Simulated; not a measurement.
# Al4Ce2, PBE: a self-consistent calculation at fixed positions

Program: an electronic-structure code (development build), plane waves with its own PAW datasets. The cell is strained, with displaced atoms. It was generated, and needn't be a real material.

## Input

Lengths are in Å, energies in eV and positions fractional. Keys for the starting density, mixing and convergence are left out.

```yaml
crystal:
  lattice:
    - [-0.000619, 3.942318, 3.951434]
    - [3.954293, -0.005658, 3.956473]
    - [3.939555, 3.932618, 0.00908]
  atoms:
    - { symbol: Al, position: [0.637985, 0.627035, 0.627923] }
    - { symbol: Al, position: [0.11914, 0.622355, 0.62511] }
    - { symbol: Al, position: [0.644401, 0.609799, 0.127038] }
    - { symbol: Al, position: [0.617228, 0.130918, 0.613178] }
    - { symbol: Ce, position: [0.005724, 0.016604, 0.98467] }
    - { symbol: Ce, position: [0.247002, 0.254913, 0.273572] }
kpoints:
  mp_grid: { grid: [4, 4, 4], shift: [0.0, 0.5, 0.5] }
magnetization:
  spin_polarized: true
scf:
  occupations: { method: cold, width: 0.0149 }
hamiltonian:
  pseudopotentials: { kind: paw }
  xc: pbe
basis:
  ecutwfc: 420
```

## Result

- Free energy: -15303.7638 eV per cell, -2550.6273 eV per atom (its zero depends on the PAW datasets)
- Energy extrapolated to zero smearing: -15303.7638 eV per cell
- Valence electrons: 36
- k-points at the start of the run: 32
- Spin: collinear
- Total spin moment of the cell: about 1.7 μB

Electrons near each atom are the smooth valence density's integral over a sphere (radii in Å: Al 1.40, Ce 1.40). The spheres may overlap, only waves up to 11 Å⁻¹ are summed, and the values aren't ionic charges. The spin moments are the program's own, from other spheres that don't overlap.

| Atom | Electrons | Spin moment, μB |
|---|---|---|
| Al 1 | 2.19 | 0.01 |
| Al 2 | 2.19 | 0.01 |
| Al 3 | 2.18 | 0.01 |
| Al 4 | 2.19 | 0.01 |
| Ce 5 | 9.45 | 0.65 |
| Ce 6 | 9.45 | 0.65 |

Long-wave Fourier components of the smooth valence density, as its integral over the cell times exp(-iG·r), in electrons:

| h k l | d, Å | Re | Im |
|---|---|---|---|
| 0 1 0 | 4.566 | 5.07 | -6.49 |
| 1 0 0 | 4.558 | 5.88 | -5.58 |
| 1 1 1 | 4.557 | 6.99 | 4.81 |
| 0 0 1 | 4.543 | 4.22 | -4.73 |
| 1 1 0 | 3.949 | -0.31 | -0.87 |
| 0 1 1 | 3.947 | -0.06 | 1.16 |
| 1 0 1 | 3.940 | 0.20 | 1.30 |
| 1 2 1 | 2.797 | 7.76 | -1.28 |
| 1 -1 0 | 2.794 | 7.84 | 0.32 |
| 2 1 1 | 2.791 | 7.81 | -0.85 |
| 0 1 -1 | 2.788 | 7.74 | -0.32 |
| 1 0 -1 | 2.787 | 7.74 | 0.14 |
| 1 1 2 | 2.783 | 7.61 | -0.84 |
| 0 2 1 | 2.385 | 3.46 | 2.50 |

This state isn't known to be the ground state. An open f shell has many self-consistent states, and a run often ends in a higher one.
